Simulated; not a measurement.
# InKRb2F6O, r2SCAN: a self-consistent calculation at fixed positions

Program: an electronic-structure code (development build), plane waves with its own PAW datasets. The cell is a crystal's, with a point defect. It was generated, and needn't be a real material.

## Input

Lengths are in Å, energies in eV and positions fractional. Keys for the starting density, mixing and convergence are left out.

```yaml
crystal:
  lattice:
    - [0.075363, 4.955257, 4.877589]
    - [4.60742, 0.276326, 4.676627]
    - [4.606088, 4.752963, 0.277657]
  atoms:
    - { symbol: In, position: [0.999494, 0.998814, 0.001263] }
    - { symbol: K, position: [0.501755, 0.499517, 0.498428] }
    - { symbol: Rb, position: [0.253352, 0.250829, 0.248098] }
    - { symbol: Rb, position: [0.747636, 0.748501, 0.753243] }
    - { symbol: F, position: [0.231492, 0.22765, 0.773284] }
    - { symbol: F, position: [0.769266, 0.774946, 0.22806] }
    - { symbol: F, position: [0.772878, 0.228653, 0.223997] }
    - { symbol: F, position: [0.225453, 0.772098, 0.773739] }
    - { symbol: F, position: [0.225265, 0.770778, 0.230405] }
    - { symbol: F, position: [0.769937, 0.225203, 0.776355] }
    - { symbol: O, position: [0.0434, 0.931365, 0.747337] }
kpoints:
  mp_grid: { grid: [4, 4, 4], shift: [0.5, 0.0, 0.5] }
magnetization:
  spin_polarized: false
scf:
  occupations: { method: fermi_dirac }
  lower_state_search: "off"
hamiltonian:
  pseudopotentials: { kind: paw }
  xc: r2scan
basis:
  ecutwfc: 500
```

## Result

- Free energy: -19138.4725 eV per cell, -1739.8611 eV per atom (its zero depends on the PAW datasets)
- Energy extrapolated to zero smearing: -19138.4725 eV per cell
- Valence electrons: 88
- k-points at the start of the run: 32
- Spin: not polarised

Electrons near each atom are the smooth valence density's integral over a sphere (radii in Å: In 1.40, K 1.40, Rb 1.40, F 0.96, O 0.95). The spheres may overlap, only waves up to 11 Å⁻¹ are summed, and the values aren't ionic charges.

| Atom | Electrons |
|---|---|
| In 1 | 12.15 |
| K 2 | 7.91 |
| Rb 3 | 7.44 |
| Rb 4 | 7.44 |
| F 5 | 6.72 |
| F 6 | 6.73 |
| F 7 | 6.73 |
| F 8 | 7.45 |
| F 9 | 6.71 |
| F 10 | 6.77 |
| O 11 | 6.66 |

Long-wave Fourier components of the smooth valence density, as its integral over the cell times exp(-iG·r), in electrons:

| h k l | d, Å | Re | Im |
|---|---|---|---|
| 1 1 1 | 5.593 | 7.80 | 5.29 |
| 1 0 0 | 5.473 | 13.7 | -0.97 |
| 0 1 0 | 5.174 | 13.6 | 2.00 |
| 0 0 1 | 5.171 | 9.02 | 5.09 |
| 1 0 1 | 4.697 | 18.7 | 5.39 |
| 1 1 0 | 4.620 | 22.6 | 1.43 |
| 0 1 1 | 4.568 | 15.7 | 4.49 |
| 2 1 1 | 3.475 | 12.9 | 4.82 |
| 1 1 2 | 3.299 | 7.85 | -1.28 |
| 1 2 1 | 3.274 | 9.59 | 4.20 |
| 1 -1 0 | 3.251 | 15.9 | -3.09 |
| 1 0 -1 | 3.224 | 10.7 | -3.93 |
| 0 1 -1 | 3.138 | 13.0 | -4.46 |
| 2 1 2 | 2.921 | -3.81 | 0.06 |

This state isn't known to be the ground state.
